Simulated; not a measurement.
# Gd2Pb2Au2, PBE: a self-consistent calculation at fixed positions

Program: an electronic-structure code (development build), plane waves with its own PAW datasets. The cell matches entry 1510160 of the Crystallography Open Database, at 1.036 times its volume per atom.

## Input

Lengths are in Å, energies in eV and positions fractional. Keys for the starting density, mixing and convergence are left out.

```yaml
crystal:
  lattice:
    - [3.42724473, 3.42724473, 6.85448946]
    - [6.85448946, 3.42724473, 3.42724473]
    - [3.42724473, 6.85448946, 3.42724473]
  atoms:
    - { symbol: Gd, position: [0.25, 0.25, 0.25], spin: 7.0 }
    - { symbol: Gd, position: [0.75, 0.75, 0.75], spin: -7.0 }
    - { symbol: Pb, position: [0.0, 0.0, 0.0] }
    - { symbol: Pb, position: [0.5, 0.5, 0.5] }
    - { symbol: Au, position: [0.125, 0.125, 0.125] }
    - { symbol: Au, position: [0.625, 0.625, 0.625] }
kpoints:
  mp_grid: { grid: [4, 4, 4], shift: [0.0, 0.0, 0.0] }
magnetization:
  spin_polarized: true
scf:
  occupations: { method: fermi_dirac }
hamiltonian:
  pseudopotentials: { kind: paw }
  xc: pbe
basis:
  ecutwfc: 420
```

## Result

- Free energy: -68779.9853 eV per cell, -11463.3309 eV per atom (its zero depends on the PAW datasets)
- Energy extrapolated to zero smearing: -68779.9434 eV per cell
- Valence electrons: 102
- k-points at the start of the run: 13
- Spin: collinear
- Total spin moment of the cell: about 0.0 μB

Electrons near each atom are the smooth valence density's integral over a sphere (radii in Å: Gd 1.40, Pb 1.40, Au 1.40). The spheres may overlap, only waves up to 11 Å⁻¹ are summed, and the values aren't ionic charges. The spin moments are the program's own, from other spheres that don't overlap.

| Atom | Electrons | Spin moment, μB |
|---|---|---|
| Gd 1 | 15.71 | 6.93 |
| Gd 2 | 15.71 | -6.93 |
| Pb 3 | 12.13 | 0.00 |
| Pb 4 | 12.13 | 0.00 |
| Au 5 | 17.96 | 0.01 |
| Au 6 | 17.96 | -0.01 |

Long-wave Fourier components of the smooth valence density, as the integral over the cell of the density times exp(-iG·r), in electrons:

| h k l | d, Å | Re | Im |
|---|---|---|---|
| 0 1 1 | 3.957 | -6.25 | -28.6 |
| 1 0 1 | 3.957 | -6.25 | -28.6 |
| 1 1 0 | 3.957 | -6.25 | -28.6 |
| 2 2 2 | 3.957 | -6.26 | 28.6 |
| 2 1 1 | 3.427 | 14.1 | 0.00 |
| 1 1 2 | 3.427 | 14.1 | 0.00 |
| 1 2 1 | 3.427 | 14.1 | 0.00 |
| 3 2 3 | 2.423 | 46.9 | 0.00 |
| 3 3 2 | 2.423 | 46.9 | 0.00 |
| 0 1 -1 | 2.423 | 46.8 | 0.00 |
| 1 0 -1 | 2.423 | 46.8 | 0.00 |
| 1 -1 0 | 2.423 | 46.8 | 0.00 |
| 2 3 3 | 2.423 | 46.9 | 0.00 |
| 3 2 1 | 2.067 | -4.79 | 14.6 |

This state isn't known to be the ground state.
